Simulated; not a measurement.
# Pd3Tl3N3, r2SCAN: a self-consistent calculation at fixed positions

Program: an electronic-structure code (development build), plane waves with its own PAW datasets. The cell is a known structure type with other elements put in, at an estimated volume. It was generated, and needn't be a real material.

## Input

Lengths are in Å, energies in eV and positions fractional. Keys for the starting density, mixing and convergence are left out.

```yaml
crystal:
  lattice:
    - [3.5148826, 6.08795497, 0.0]
    - [-3.5148826, 6.08795497, 0.0]
    - [0.0, 0.0, 3.51218341]
  atoms:
    - { symbol: Pd, position: [0.0, 0.0, 0.5] }
    - { symbol: Tl, position: [0.245, 0.755, 0.0] }
    - { symbol: Tl, position: [0.755, 0.0, 0.0] }
    - { symbol: Tl, position: [0.0, 0.245, 0.0] }
    - { symbol: "N", position: [0.585, 0.415, 0.5] }
    - { symbol: "N", position: [0.415, 0.0, 0.5] }
    - { symbol: "N", position: [0.0, 0.585, 0.5] }
    - { symbol: Pd, position: [0.3333, 0.3334, 0.0] }
    - { symbol: Pd, position: [0.6667, 0.6666, 0.0] }
kpoints:
  mp_grid: { grid: [3, 3, 5], shift: [0.0, 0.0, 0.0] }
magnetization:
  spin_polarized: false
scf:
  occupations: { method: tetrahedron }
  lower_state_search: "off"
hamiltonian:
  pseudopotentials: { kind: paw }
  xc: r2scan
basis:
  ecutwfc: 500
```

## Result

- Free energy: -56472.2500 eV per cell, -6274.6944 eV per atom (its zero depends on the PAW datasets)
- Valence electrons: 108
- k-points at the start of the run: 12
- Spin: not polarised

Electrons near each atom are the smooth valence density's integral over a sphere (radii in Å: Pd 1.40, Tl 1.40, N 1.02). The spheres may overlap, only waves up to 11 Å⁻¹ are summed, and the values aren't ionic charges.

| Atom | Electrons |
|---|---|
| Pd 1 | 18.00 |
| Tl 2 | 11.51 |
| Tl 3 | 11.51 |
| Tl 4 | 11.51 |
| N 5 | 4.28 |
| N 6 | 4.28 |
| N 7 | 4.28 |
| Pd 8 | 17.02 |
| Pd 9 | 17.02 |

Long-wave Fourier components of the smooth valence density, as its integral over the cell times exp(-iG·r), in electrons:

| h k l | d, Å | Re | Im |
|---|---|---|---|
| 0 1 0 | 6.088 | 8.21 | 0.00 |
| 1 0 0 | 6.088 | 8.23 | 0.00 |
| 1 1 0 | 6.088 | 8.23 | 0.00 |
| 1 2 0 | 3.515 | 26.9 | 8.38 |
| 1 -1 0 | 3.515 | 26.9 | 8.38 |
| 2 1 0 | 3.515 | 26.9 | -8.38 |
| 0 0 1 | 3.512 | 25.6 | 0.00 |
| 0 2 0 | 3.044 | -0.32 | 0.00 |
| 2 0 0 | 3.044 | -0.34 | 0.00 |
| 2 2 0 | 3.044 | -0.34 | 0.00 |
| 0 1 1 | 3.042 | -13.7 | 0.00 |
| 0 1 -1 | 3.042 | -13.7 | 0.00 |
| 1 0 1 | 3.042 | -13.7 | 0.00 |
| 1 0 -1 | 3.042 | -13.7 | 0.00 |

This state isn't known to be the ground state.
